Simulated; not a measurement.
# Na3F6Mo, r2SCAN: a self-consistent calculation at fixed positions

Program: an electronic-structure code (development build), plane waves with its own PAW datasets. The cell is a known structure type with other elements put in, then strained and with its atoms displaced. It was generated, and needn't be a real material.

## Input

Lengths are in Å, energies in eV and positions fractional. Keys for the starting density, mixing and convergence are left out.

```yaml
crystal:
  lattice:
    - [-0.147083, 4.328973, 4.066654]
    - [4.206836, -0.085187, 4.004758]
    - [4.303056, 4.363298, -0.181408]
  atoms:
    - { symbol: Na, position: [0.274988, 0.246123, 0.219722] }
    - { symbol: Na, position: [0.761657, 0.744495, 0.800158] }
    - { symbol: F, position: [0.747604, 0.274439, 0.194687] }
    - { symbol: F, position: [0.226211, 0.729568, 0.246232] }
    - { symbol: F, position: [0.210404, 0.77822, 0.791814] }
    - { symbol: F, position: [0.772161, 0.22234, 0.725904] }
    - { symbol: F, position: [0.192335, 0.250177, 0.793545] }
    - { symbol: F, position: [0.813495, 0.744576, 0.241447] }
    - { symbol: Na, position: [0.552313, 0.475111, 0.524252] }
    - { symbol: Mo, position: [0.024555, 0.982861, 0.019315] }
kpoints:
  mp_grid: { grid: [4, 4, 4], shift: [0.5, 0.5, 0.5] }
magnetization:
  spin_polarized: false
scf:
  occupations: { method: fermi_dirac }
  lower_state_search: "off"
hamiltonian:
  pseudopotentials: { kind: paw }
  xc: r2scan
basis:
  ecutwfc: 500
```

## Result

- Free energy: -14297.9578 eV per cell, -1429.7958 eV per atom (its zero depends on the PAW datasets)
- Energy extrapolated to zero smearing: -14297.7977 eV per cell
- Valence electrons: 83
- k-points at the start of the run: 32
- Spin: not polarised

Electrons near each atom are the smooth valence density's integral over a sphere (radii in Å: Na 1.40, F 0.96, Mo 1.40). The spheres may overlap, only waves up to 11 Å⁻¹ are summed, and the values aren't ionic charges.

| Atom | Electrons |
|---|---|
| Na 1 | 8.08 |
| Na 2 | 8.09 |
| F 3 | 6.74 |
| F 4 | 6.78 |
| F 5 | 6.80 |
| F 6 | 6.74 |
| F 7 | 6.83 |
| F 8 | 6.82 |
| Na 9 | 8.69 |
| Mo 10 | 13.70 |

Long-wave Fourier components of the smooth valence density, as its integral over the cell times exp(-iG·r), in electrons:

| h k l | d, Å | Re | Im |
|---|---|---|---|
| 0 0 1 | 5.062 | 12.2 | -0.52 |
| 1 0 0 | 5.005 | 10.9 | 1.17 |
| 0 1 0 | 4.904 | 3.11 | -0.18 |
| 1 1 1 | 4.776 | 5.81 | 1.07 |
| 1 0 1 | 4.387 | 13.9 | -4.26 |
| 0 1 1 | 4.323 | 15.9 | 3.70 |
| 1 1 0 | 4.120 | 15.7 | 1.06 |
| 1 -1 0 | 3.099 | 15.6 | -9.19 |
| 1 0 -1 | 3.072 | 18.5 | -4.81 |
| 1 1 2 | 3.059 | 15.6 | -14.5 |
| 0 1 -1 | 3.047 | 15.3 | 0.73 |
| 2 1 1 | 2.961 | 16.1 | -9.79 |
| 1 2 1 | 2.900 | 15.5 | 3.77 |
| 1 0 2 | 2.653 | -0.34 | 3.59 |

This state isn't known to be the ground state.
